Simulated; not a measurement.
# Si10Rh2, a composed functional: a self-consistent calculation at fixed positions

Program: an electronic-structure code (development build), plane waves with its own PAW datasets. The cell is a known structure type with other elements put in, then strained and with its atoms displaced. It was generated, and needn't be a real material.

## Input

Lengths are in Å, energies in eV and positions fractional. Keys for the starting density, mixing and convergence are left out.

```yaml
crystal:
  lattice:
    - [-0.017274, 6.096425, 0.112298]
    - [6.091068, -0.017274, -0.013783]
    - [3.047588, 2.952469, -4.734276]
  atoms:
    - { symbol: Si, position: [0.992783, 0.988187, 0.98546] }
    - { symbol: Si, position: [0.508301, 0.494682, 0.999829] }
    - { symbol: Rh, position: [0.274727, 0.287882, 0.454617] }
    - { symbol: Rh, position: [0.776786, 0.745909, 0.514174] }
    - { symbol: Si, position: [0.802924, 0.248416, 0.718146] }
    - { symbol: Si, position: [0.289544, 0.50591, 0.715373] }
    - { symbol: Si, position: [0.484004, 0.966604, 0.724558] }
    - { symbol: Si, position: [0.970929, 0.780666, 0.749289] }
    - { symbol: Si, position: [0.690453, 0.503219, 0.282988] }
    - { symbol: Si, position: [0.222845, 0.707224, 0.287554] }
    - { symbol: Si, position: [0.013557, 0.212607, 0.271713] }
    - { symbol: Si, position: [0.525691, 0.030656, 0.26282] }
kpoints:
  mp_grid: { grid: [4, 4, 4], shift: [0.0, 0.0, 0.0] }
magnetization:
  spin_polarized: false
scf:
  occupations: { method: fermi_dirac }
  lower_state_search: "off"
hamiltonian:
  pseudopotentials: { kind: paw }
  xc:
    exchange: { pbe: { weight: 1.0, kappa: 0.524, mu: 0.1824 } }
    correlation: lda
basis:
  ecutwfc: 420
```

## Result

- Free energy: -19253.5322 eV per cell, -1604.4610 eV per atom (its zero depends on the PAW datasets)
- Energy extrapolated to zero smearing: -19253.4314 eV per cell
- Valence electrons: 74
- k-points at the start of the run: 36
- Spin: not polarised

Electrons near each atom are the smooth valence density's integral over a sphere (radii in Å: Si 1.40, Rh 1.40). The spheres may overlap, only waves up to 11 Å⁻¹ are summed, and the values aren't ionic charges.

| Atom | Electrons |
|---|---|
| Si 1 | 3.61 |
| Si 2 | 4.02 |
| Rh 3 | 17.02 |
| Rh 4 | 16.76 |
| Si 5 | 3.47 |
| Si 6 | 3.38 |
| Si 7 | 3.43 |
| Si 8 | 3.60 |
| Si 9 | 3.57 |
| Si 10 | 3.53 |
| Si 11 | 3.43 |
| Si 12 | 3.43 |

Long-wave Fourier components of the smooth valence density, as its integral over the cell times exp(-iG·r), in electrons:

| h k l | d, Å | Re | Im |
|---|---|---|---|
| 1 0 0 | 5.226 | -0.11 | 0.47 |
| 0 1 1 | 5.147 | -2.22 | 1.12 |
| 0 1 0 | 5.127 | -3.43 | 0.64 |
| 1 0 1 | 5.056 | -5.29 | 1.75 |
| 0 0 1 | 4.781 | -25.4 | -2.45 |
| 1 -1 0 | 4.320 | 25.1 | -0.48 |
| 1 1 1 | 4.296 | 24.6 | -4.26 |
| 1 -1 -1 | 3.253 | -18.8 | 2.95 |
| 1 1 0 | 3.232 | -18.2 | 6.43 |
| 1 -1 1 | 3.160 | -18.5 | -1.34 |
| 1 1 2 | 3.160 | -19.2 | 2.02 |
| 2 0 1 | 3.047 | 20.1 | -4.72 |
| 0 2 1 | 3.046 | 21.6 | -2.21 |
| 1 0 -1 | 2.868 | 3.80 | -1.17 |

This state isn't known to be the ground state.
